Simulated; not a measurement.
# SmFe5, r2SCAN +U: a self-consistent calculation at fixed positions

Program: an electronic-structure code (development build), plane waves with its own PAW datasets. The cell is strained, with displaced atoms. It was generated, and needn't be a real material.

## Input

Lengths are in Å, energies in eV and positions fractional. Keys for the starting density, mixing and convergence are left out.

```yaml
crystal:
  lattice:
    - [5.001417, 0.11464, 0.053772]
    - [-2.401428, 4.37118, -0.001679]
    - [0.044991, 0.024353, 4.226666]
  atoms:
    - { symbol: Sm, position: [0.019781, 0.001081, 0.008062], spin: 5.0 }
    - { symbol: Fe, position: [0.362272, 0.686313, 0.023839], spin: 4.0 }
    - { symbol: Fe, position: [0.663173, 0.340724, 0.004667], spin: 4.0 }
    - { symbol: Fe, position: [0.487255, 0.995217, 0.519251], spin: 4.0 }
    - { symbol: Fe, position: [0.495452, 0.491242, 0.50306], spin: 4.0 }
    - { symbol: Fe, position: [0.97047, 0.482232, 0.513699], spin: 4.0 }
kpoints:
  mp_grid: { grid: [4, 4, 4], shift: [0.5, 0.0, 0.5] }
magnetization:
  spin_polarized: true
scf:
  occupations: { method: fermi_dirac }
hamiltonian:
  pseudopotentials: { kind: paw }
  xc: r2scan
  hubbard:
    projectors: all-electron-ortho-atomic
    sites:
      - { species: Fe, l: d, u_eff: 3.09 }
      - { species: Sm, l: f, u_eff: 6.73 }
basis:
  ecutwfc: 500
```

## Result

- Free energy: -30676.8827 eV per cell, -5112.8138 eV per atom (its zero depends on the PAW datasets)
- Energy extrapolated to zero smearing: -30676.8352 eV per cell
- Valence electrons: 96
- k-points at the start of the run: 32
- Spin: collinear
- Total spin moment of the cell: about 7.9 μB

Electrons near each atom are the smooth valence density's integral over a sphere (radii in Å: Sm 1.40, Fe 1.40). The spheres may overlap, only waves up to 11 Å⁻¹ are summed, and the values aren't ionic charges. The spin moments are the program's own, from other spheres that don't overlap.

| Atom | Electrons | Spin moment, μB |
|---|---|---|
| Sm 1 | 13.99 | -5.92 |
| Fe 2 | 15.65 | 2.95 |
| Fe 3 | 15.72 | 2.91 |
| Fe 4 | 15.71 | 2.95 |
| Fe 5 | 15.82 | 2.85 |
| Fe 6 | 15.69 | 2.86 |

Long-wave Fourier components of the smooth valence density, as its integral over the cell times exp(-iG·r), in electrons:

| h k l | d, Å | Re | Im |
|---|---|---|---|
| 1 0 0 | 4.438 | -17.9 | 0.85 |
| 0 1 0 | 4.425 | -14.3 | -0.86 |
| 1 -1 0 | 4.269 | -13.8 | -3.44 |
| 0 0 1 | 4.226 | -1.91 | 0.04 |
| 1 0 1 | 3.098 | 6.15 | -0.61 |
| 0 1 1 | 3.072 | 11.4 | 2.90 |
| 0 1 -1 | 3.040 | 8.45 | 1.74 |
| 1 0 -1 | 3.024 | 8.34 | -1.04 |
| 1 -1 1 | 3.023 | 11.4 | -1.18 |
| 1 -1 -1 | 2.984 | 8.62 | 2.20 |
| 1 1 0 | 2.592 | 18.0 | -7.69 |
| 2 -1 0 | 2.498 | 17.2 | -4.53 |
| 1 -2 0 | 2.491 | 17.4 | 1.27 |
| 1 1 1 | 2.230 | 32.7 | -4.47 |

This state isn't known to be the ground state. An open f shell has many self-consistent states, and a run often ends in a higher one.
